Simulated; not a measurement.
# RbAg2S4Sb, r2SCAN: a self-consistent calculation at fixed positions

Program: an electronic-structure code (development build), plane waves with its own PAW datasets. The cell is a known structure type with other elements put in, at an estimated volume. It was generated, and needn't be a real material.

## Input

Lengths are in Å, energies in eV and positions fractional. Keys for the starting density, mixing and convergence are left out.

```yaml
crystal:
  lattice:
    - [-3.441892, 3.441892, 4.217643]
    - [3.441892, -3.441892, 4.217643]
    - [3.441892, 3.441892, -4.217643]
  atoms:
    - { symbol: Rb, position: [0.0, 0.0, 0.0] }
    - { symbol: Ag, position: [0.75, 0.25, 0.5] }
    - { symbol: Ag, position: [0.25, 0.75, 0.5] }
    - { symbol: S, position: [0.857, 0.459, 0.0] }
    - { symbol: S, position: [0.541, 0.541, 0.398] }
    - { symbol: S, position: [0.459, 0.857, 0.0] }
    - { symbol: S, position: [0.143, 0.143, 0.602] }
    - { symbol: Sb, position: [0.5, 0.5, 0.0] }
kpoints:
  mp_grid: { grid: [4, 4, 4], shift: [0.5, 0.5, 0.5] }
magnetization:
  spin_polarized: false
scf:
  occupations: { method: fermi_dirac, width: 0.0608 }
  lower_state_search: "off"
hamiltonian:
  pseudopotentials: { kind: paw }
  xc: r2scan
basis:
  ecutwfc: 500
```

## Result

- Free energy: -28612.1447 eV per cell, -3576.5181 eV per atom (its zero depends on the PAW datasets)
- Energy extrapolated to zero smearing: -28612.1447 eV per cell
- Valence electrons: 86
- k-points at the start of the run: 11
- Spin: not polarised

Electrons near each atom are the smooth valence density's integral over a sphere (radii in Å: Rb 1.40, Ag 1.40, S 1.32, Sb 1.40). The spheres may overlap, only waves up to 11 Å⁻¹ are summed, and the values aren't ionic charges.

| Atom | Electrons |
|---|---|
| Rb 1 | 7.49 |
| Ag 2 | 17.98 |
| Ag 3 | 17.98 |
| S 4 | 5.37 |
| S 5 | 5.37 |
| S 6 | 5.37 |
| S 7 | 5.37 |
| Sb 8 | 13.27 |

Long-wave Fourier components of the smooth valence density, as the integral over the cell of the density times exp(-iG·r), in electrons:

| h k l | d, Å | Re | Im |
|---|---|---|---|
| 0 1 -1 | 5.333 | -8.56 | 0.00 |
| 1 0 0 | 5.333 | -8.56 | 0.00 |
| 1 0 -1 | 5.333 | -8.56 | 0.00 |
| 0 1 0 | 5.333 | -8.56 | 0.00 |
| 0 0 1 | 4.868 | -12.2 | 0.00 |
| 1 -1 0 | 4.868 | -12.2 | 0.00 |
| 1 1 -1 | 4.218 | -20.0 | 0.00 |
| 1 -1 1 | 3.442 | 31.9 | 0.00 |
| 1 -1 -1 | 3.442 | 31.9 | 0.00 |
| 1 1 0 | 3.188 | 39.5 | -9.63 |
| 1 1 -2 | 3.188 | 39.5 | -9.63 |
| 2 0 -1 | 3.188 | 39.5 | 9.63 |
| 0 2 -1 | 3.188 | 39.5 | 9.63 |
| 1 -2 0 | 2.892 | -3.18 | 4.87 |

This state isn't known to be the ground state.
